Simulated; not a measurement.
# SNCOH2, CAM-B3LYP: a self-consistent calculation at fixed positions

Program: an electronic-structure code (development build), plane waves with its own PAW datasets. The system is an isolated atom, molecule or cluster in a periodic box.

## Input

Lengths are in Å, energies in eV and positions fractional. Keys for the starting density, mixing and convergence are left out.

```yaml
crystal:
  lattice:
    - [10.808867, 0.0, 0.0]
    - [0.0, 10.718861, 0.0]
    - [0.0, 0.0, 13.277108]
  atoms:
    - { symbol: S, position: [0.534061926, 0.583861978, 0.646912535], spin: 1.0 }
    - { symbol: "N", position: [0.575079569, 0.524629677, 0.524580215], spin: 0.0 }
    - { symbol: C, position: [0.506037807, 0.543796203, 0.452009743], spin: 0.0 }
    - { symbol: O, position: [0.549302535, 0.500199108, 0.353087465], spin: 0.0 }
    - { symbol: H, position: [0.424920431, 0.591917709, 0.46068691], spin: 0.0 }
    - { symbol: H, position: [0.570341271, 0.408082291, 0.362396506], spin: 0.0 }
kpoints:
  mp_grid: { grid: [1, 1, 1], shift: [0, 0, 0] }
magnetization:
  spin_polarized: true
scf:
  occupations: { method: cold, width: 0.0251 }
hamiltonian:
  pseudopotentials: { kind: paw }
  xc: cam_b3lyp
basis:
  ecutwfc: 420
```

## Result

- Free energy: -2140.7868 eV per cell, -356.7978 eV per atom (its zero depends on the PAW datasets)
- Valence electrons: 23
- k-points at the start of the run: 1
- Spin: collinear
- Total spin moment of the cell: about 1.0 μB

Electrons near each atom are the smooth valence density's integral over a sphere (radii in Å: S 1.32, N 1.02, C 1.06, O 0.95, H 0.66). The spheres may overlap, only waves up to 11 Å⁻¹ are summed, and the values aren't ionic charges. The spin moments are the program's own, from other spheres that don't overlap.

| Atom | Electrons | Spin moment, μB |
|---|---|---|
| S 1 | 5.16 | 0.30 |
| N 2 | 5.31 | 0.06 |
| C 3 | 4.99 | 0.00 |
| O 4 | 5.85 | 0.00 |
| H 5 | 0.96 | 0.00 |
| H 6 | 0.91 | 0.00 |

Long-wave Fourier components of the smooth valence density, as its integral over the cell times exp(-iG·r), in electrons:

| h k l | d, Å | Re | Im |
|---|---|---|---|
| 0 0 1 | 13.277 | -17.1 | -1.47 |
| 1 0 0 | 10.809 | -20.8 | 5.42 |
| 0 1 0 | 10.719 | -20.8 | 4.65 |
| 1 0 1 | 8.382 | 15.8 | -2.52 |
| 1 0 -1 | 8.382 | 15.0 | -5.43 |
| 0 1 1 | 8.340 | 13.4 | -1.43 |
| 0 1 -1 | 8.340 | 17.6 | -5.54 |
| 1 1 0 | 7.611 | 18.2 | -9.23 |
| 1 -1 0 | 7.611 | 19.5 | -0.77 |
| 0 0 2 | 6.639 | 4.88 | 2.30 |
| 1 1 1 | 6.603 | -12.2 | 4.26 |
| 1 1 -1 | 6.603 | -14.9 | 9.50 |
| 1 -1 1 | 6.603 | -16.8 | -0.81 |
| 1 -1 -1 | 6.603 | -12.0 | 1.89 |

This state isn't known to be the ground state.
